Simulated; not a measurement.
# S4Rb4Zr2, PBE: a self-consistent calculation at fixed positions

Program: an electronic-structure code (development build), plane waves with its own PAW datasets. The cell is a known structure type with other elements put in, then strained and with its atoms displaced. It was generated, and needn't be a real material.

## Input

Lengths are in Å, energies in eV and positions fractional. Keys for the starting density, mixing and convergence are left out.

```yaml
crystal:
  lattice:
    - [0.021331, -0.026608, 6.297014]
    - [7.145941, 0.025724, 0.024123]
    - [3.586045, 6.551063, -3.164216]
  atoms:
    - { symbol: S, position: [0.908292, 0.276557, 0.813164] }
    - { symbol: S, position: [0.098747, 0.693579, 0.199907] }
    - { symbol: S, position: [0.590779, 0.103401, 0.19334] }
    - { symbol: S, position: [0.409487, 0.908253, 0.802915] }
    - { symbol: Rb, position: [0.133063, 0.196729, 0.303437] }
    - { symbol: Rb, position: [0.83784, 0.815881, 0.699385] }
    - { symbol: Rb, position: [0.356906, 0.477815, 0.690811] }
    - { symbol: Rb, position: [0.663069, 0.499955, 0.295014] }
    - { symbol: Zr, position: [0.238142, 0.997257, 0.99874] }
    - { symbol: Zr, position: [0.753019, 0.009755, 0.007517] }
kpoints:
  mp_grid: { grid: [3, 3, 3], shift: [0.0, 0.5, 0.5] }
magnetization:
  spin_polarized: false
scf:
  occupations: { method: gaussian, width: 0.1943 }
  lower_state_search: "off"
hamiltonian:
  pseudopotentials: { kind: paw }
  xc: pbe
basis:
  ecutwfc: 420
```

## Result

- Free energy: -25055.1778 eV per cell, -2505.5178 eV per atom (its zero depends on the PAW datasets)
- Energy extrapolated to zero smearing: -25055.1269 eV per cell
- Valence electrons: 84
- k-points at the start of the run: 14
- Spin: not polarised

Electrons near each atom are the smooth valence density's integral over a sphere (radii in Å: S 1.32, Rb 1.40, Zr 1.40). The spheres may overlap, only waves up to 11 Å⁻¹ are summed, and the values aren't ionic charges.

| Atom | Electrons |
|---|---|
| S 1 | 5.58 |
| S 2 | 5.44 |
| S 3 | 5.47 |
| S 4 | 5.43 |
| Rb 5 | 7.50 |
| Rb 6 | 7.49 |
| Rb 7 | 7.49 |
| Rb 8 | 7.49 |
| Zr 9 | 10.41 |
| Zr 10 | 10.42 |

Long-wave Fourier components of the smooth valence density, as its integral over the cell times exp(-iG·r), in electrons:

| h k l | d, Å | Re | Im |
|---|---|---|---|
| 0 0 1 | 6.525 | 18.0 | -0.70 |
| 0 1 1 | 6.287 | 16.7 | 1.04 |
| 0 1 0 | 6.248 | 16.6 | -2.19 |
| 1 0 -1 | 5.690 | 0.24 | 1.95 |
| 1 0 0 | 5.652 | 1.11 | 1.11 |
| 1 1 0 | 4.740 | 0.94 | 0.05 |
| 1 -1 -1 | 4.708 | -0.23 | -2.47 |
| 1 -1 -2 | 3.838 | -3.76 | 1.14 |
| 1 1 -1 | 3.838 | 5.07 | 0.11 |
| 1 1 1 | 3.832 | -2.48 | -0.74 |
| 1 -1 0 | 3.798 | 3.91 | 0.86 |
| 0 1 2 | 3.728 | 24.2 | 0.34 |
| 0 1 -1 | 3.704 | 24.2 | -1.52 |
| 1 0 -2 | 3.593 | 0.10 | -2.72 |

This state isn't known to be the ground state.
